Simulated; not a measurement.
# SrZrO3Sn2Te2, r2SCAN: a self-consistent calculation at fixed positions

Program: an electronic-structure code (development build), plane waves with its own PAW datasets. The cell is a stack of two films. It was generated, and needn't be a real material.

## Input

Lengths are in Å, energies in eV and positions fractional. Keys for the starting density, mixing and convergence are left out.

```yaml
crystal:
  lattice:
    - [4.431021, 0.048156, 0.066509]
    - [0.068103, 6.283871, -0.133822]
    - [0.13332, -0.189681, 8.699855]
  atoms:
    - { symbol: Sr, position: [0.874912, 0.969659, 0.245297] }
    - { symbol: Zr, position: [0.400559, 0.477171, 0.220471] }
    - { symbol: O, position: [0.381874, 0.21366, 0.068645] }
    - { symbol: O, position: [0.837597, 0.46874, 0.236049] }
    - { symbol: O, position: [0.389656, 0.712584, 0.073994] }
    - { symbol: Sn, position: [0.443138, 0.632097, 0.528953] }
    - { symbol: Sn, position: [0.90002, 0.115372, 0.792235] }
    - { symbol: Te, position: [0.467908, 0.130375, 0.515278] }
    - { symbol: Te, position: [0.949707, 0.595238, 0.823351] }
kpoints:
  mp_grid: { grid: [4, 3, 2], shift: [0.0, 0.5, 0.0] }
magnetization:
  spin_polarized: false
scf:
  occupations: { method: fermi_dirac }
  lower_state_search: "off"
hamiltonian:
  pseudopotentials: { kind: paw }
  xc: r2scan
basis:
  ecutwfc: 500
```

## Result

- Free energy: -35526.2161 eV per cell, -3947.3573 eV per atom (its zero depends on the PAW datasets)
- Energy extrapolated to zero smearing: -35526.2051 eV per cell
- Valence electrons: 100
- k-points at the start of the run: 14
- Spin: not polarised

Electrons near each atom are the smooth valence density's integral over a sphere (radii in Å: Sr 1.40, Zr 1.40, O 0.95, Sn 1.40, Te 1.40). The spheres may overlap, only waves up to 11 Å⁻¹ are summed, and the values aren't ionic charges.

| Atom | Electrons |
|---|---|
| Sr 1 | 7.92 |
| Zr 2 | 10.40 |
| O 3 | 5.52 |
| O 4 | 5.65 |
| O 5 | 5.57 |
| Sn 6 | 12.07 |
| Sn 7 | 11.89 |
| Te 8 | 14.18 |
| Te 9 | 13.91 |

Long-wave Fourier components of the smooth valence density, as its integral over the cell times exp(-iG·r), in electrons:

| h k l | d, Å | Re | Im |
|---|---|---|---|
| 0 0 1 | 8.691 | -3.98 | -0.86 |
| 0 1 0 | 6.278 | -8.80 | -2.44 |
| 0 1 -1 | 5.198 | -5.06 | -2.71 |
| 0 1 1 | 4.987 | -6.79 | 7.36 |
| 1 0 0 | 4.429 | -9.36 | 1.07 |
| 0 0 2 | 4.345 | -7.07 | -3.98 |
| 1 0 1 | 3.996 | 12.8 | 19.6 |
| 1 0 -1 | 3.897 | 25.6 | -15.0 |
| 1 1 0 | 3.658 | 4.61 | 8.76 |
| 0 1 -2 | 3.648 | 8.00 | 0.40 |
| 1 -1 0 | 3.581 | 0.75 | 2.64 |
| 0 1 2 | 3.502 | 5.70 | 1.07 |
| 1 1 1 | 3.372 | 1.62 | -6.27 |
| 1 1 -1 | 3.371 | -3.30 | 5.21 |

This state isn't known to be the ground state.
